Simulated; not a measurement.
# Ca2Cl2F2, r2SCAN: a self-consistent calculation at fixed positions

Program: an electronic-structure code (development build), plane waves with its own PAW datasets. The cell is strained, with displaced atoms. It was generated, and needn't be a real material.

## Input

Lengths are in Å, energies in eV and positions fractional. Keys for the starting density, mixing and convergence are left out.

```yaml
crystal:
  lattice:
    - [3.901187, -0.00228, -0.006825]
    - [-0.00228, 3.879932, 0.019103]
    - [-0.011951, 0.033448, 6.83505]
  atoms:
    - { symbol: Ca, position: [0.255768, 0.283629, 0.213744] }
    - { symbol: Ca, position: [0.695081, 0.758087, 0.801046] }
    - { symbol: Cl, position: [0.24161, 0.26147, 0.613059] }
    - { symbol: Cl, position: [0.70237, 0.769381, 0.35241] }
    - { symbol: F, position: [0.737203, 0.30441, 0.982129] }
    - { symbol: F, position: [0.265713, 0.752062, 0.980023] }
kpoints:
  mp_grid: { grid: [5, 5, 3], shift: [0.5, 0.0, 0.0] }
magnetization:
  spin_polarized: false
scf:
  occupations: { method: fermi_dirac }
  lower_state_search: "off"
hamiltonian:
  pseudopotentials: { kind: paw }
  xc: r2scan
basis:
  ecutwfc: 500
```

## Result

- Free energy: -7444.6582 eV per cell, -1240.7764 eV per atom (its zero depends on the PAW datasets)
- Energy extrapolated to zero smearing: -7444.6582 eV per cell
- Valence electrons: 48
- k-points at the start of the run: 38
- Spin: not polarised

Electrons near each atom are the smooth valence density's integral over a sphere (radii in Å: Ca 1.40, Cl 1.28, F 0.96). The spheres may overlap, only waves up to 11 Å⁻¹ are summed, and the values aren't ionic charges.

| Atom | Electrons |
|---|---|
| Ca 1 | 8.37 |
| Ca 2 | 8.55 |
| Cl 3 | 6.30 |
| Cl 4 | 6.30 |
| F 5 | 6.76 |
| F 6 | 6.77 |

Long-wave Fourier components of the smooth valence density, as its integral over the cell times exp(-iG·r), in electrons:

| h k l | d, Å | Re | Im |
|---|---|---|---|
| 0 0 1 | 6.835 | 9.63 | 0.51 |
| 1 0 0 | 3.901 | -4.82 | -0.58 |
| 0 1 0 | 3.880 | -2.83 | 0.48 |
| 0 0 2 | 3.417 | 0.45 | 3.66 |
| 1 0 -1 | 3.393 | 4.30 | 2.00 |
| 0 1 1 | 3.388 | -7.93 | 2.35 |
| 1 0 1 | 3.383 | -6.67 | 0.50 |
| 0 1 -1 | 3.360 | 3.60 | 0.85 |
| 1 -1 0 | 2.752 | 5.77 | 2.87 |
| 1 1 0 | 2.749 | -5.84 | -2.69 |
| 0 1 2 | 2.577 | -11.5 | 0.17 |
| 1 0 -2 | 2.575 | 10.9 | 1.61 |
| 1 0 2 | 2.566 | -9.06 | -2.48 |
| 1 -1 -1 | 2.562 | -10.5 | 0.03 |

This state isn't known to be the ground state.
